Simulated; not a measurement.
# LuNdSi2Au2, r2SCAN: a self-consistent calculation at fixed positions

Program: an electronic-structure code (development build), plane waves with its own PAW datasets. The cell is a crystal's, with a point defect. It was generated, and needn't be a real material.

## Input

Lengths are in Å, energies in eV and positions fractional. Keys for the starting density, mixing and convergence are left out.

```yaml
crystal:
  lattice:
    - [2.219604, 3.821471, -0.000837]
    - [-2.187338, 3.802842, -0.003139]
    - [0.003857, -0.003847, 7.399731]
  atoms:
    - { symbol: Lu, position: [0.987234, 0.012809, 0.998961] }
    - { symbol: Nd, position: [0.921979, 0.039424, 0.493849] }
    - { symbol: Si, position: [0.401321, 0.304912, 0.271198] }
    - { symbol: Si, position: [0.346078, 0.313748, 0.674046] }
    - { symbol: Au, position: [0.611411, 0.679491, 0.261525] }
    - { symbol: Au, position: [0.635712, 0.724247, 0.787164] }
kpoints:
  mp_grid: { grid: [5, 5, 3], shift: [0.5, 0.0, 0.0] }
magnetization:
  spin_polarized: false
scf:
  occupations: { method: fermi_dirac }
  lower_state_search: standard
hamiltonian:
  pseudopotentials: { kind: paw }
  xc: r2scan
basis:
  ecutwfc: 500
```

## Result

- Free energy: -49694.3271 eV per cell, -8282.3878 eV per atom (its zero depends on the PAW datasets)
- Energy extrapolated to zero smearing: -49694.1472 eV per cell
- Valence electrons: 85
- k-points at the start of the run: 38
- Spin: not polarised

Electrons near each atom are the smooth valence density's integral over a sphere (radii in Å: Lu 1.40, Nd 1.40, Si 1.40, Au 1.40). The spheres may overlap, only waves up to 11 Å⁻¹ are summed, and the values aren't ionic charges.

| Atom | Electrons |
|---|---|
| Lu 1 | 22.72 |
| Nd 2 | 11.75 |
| Si 3 | 3.74 |
| Si 4 | 3.45 |
| Au 5 | 18.17 |
| Au 6 | 18.02 |

Long-wave Fourier components of the smooth valence density, as its integral over the cell times exp(-iG·r), in electrons:

| h k l | d, Å | Re | Im |
|---|---|---|---|
| 0 0 1 | 7.400 | 11.8 | -1.05 |
| 1 0 0 | 3.829 | 4.15 | 22.6 |
| 1 1 0 | 3.812 | 13.6 | -18.9 |
| 0 1 0 | 3.801 | 17.8 | 19.3 |
| 0 0 2 | 3.700 | -1.14 | 8.11 |
| 1 0 1 | 3.401 | 10.1 | 2.12 |
| 1 0 -1 | 3.400 | 11.7 | -1.67 |
| 1 1 -1 | 3.390 | 12.1 | 1.18 |
| 1 1 1 | 3.387 | 7.29 | -9.29 |
| 0 1 -1 | 3.383 | 12.2 | 0.05 |
| 0 1 1 | 3.379 | 10.1 | 6.71 |
| 1 0 2 | 2.661 | 30.2 | -12.5 |
| 1 0 -2 | 2.660 | 40.4 | -5.52 |
| 1 1 -2 | 2.656 | 24.8 | 19.9 |

This state isn't known to be the ground state.
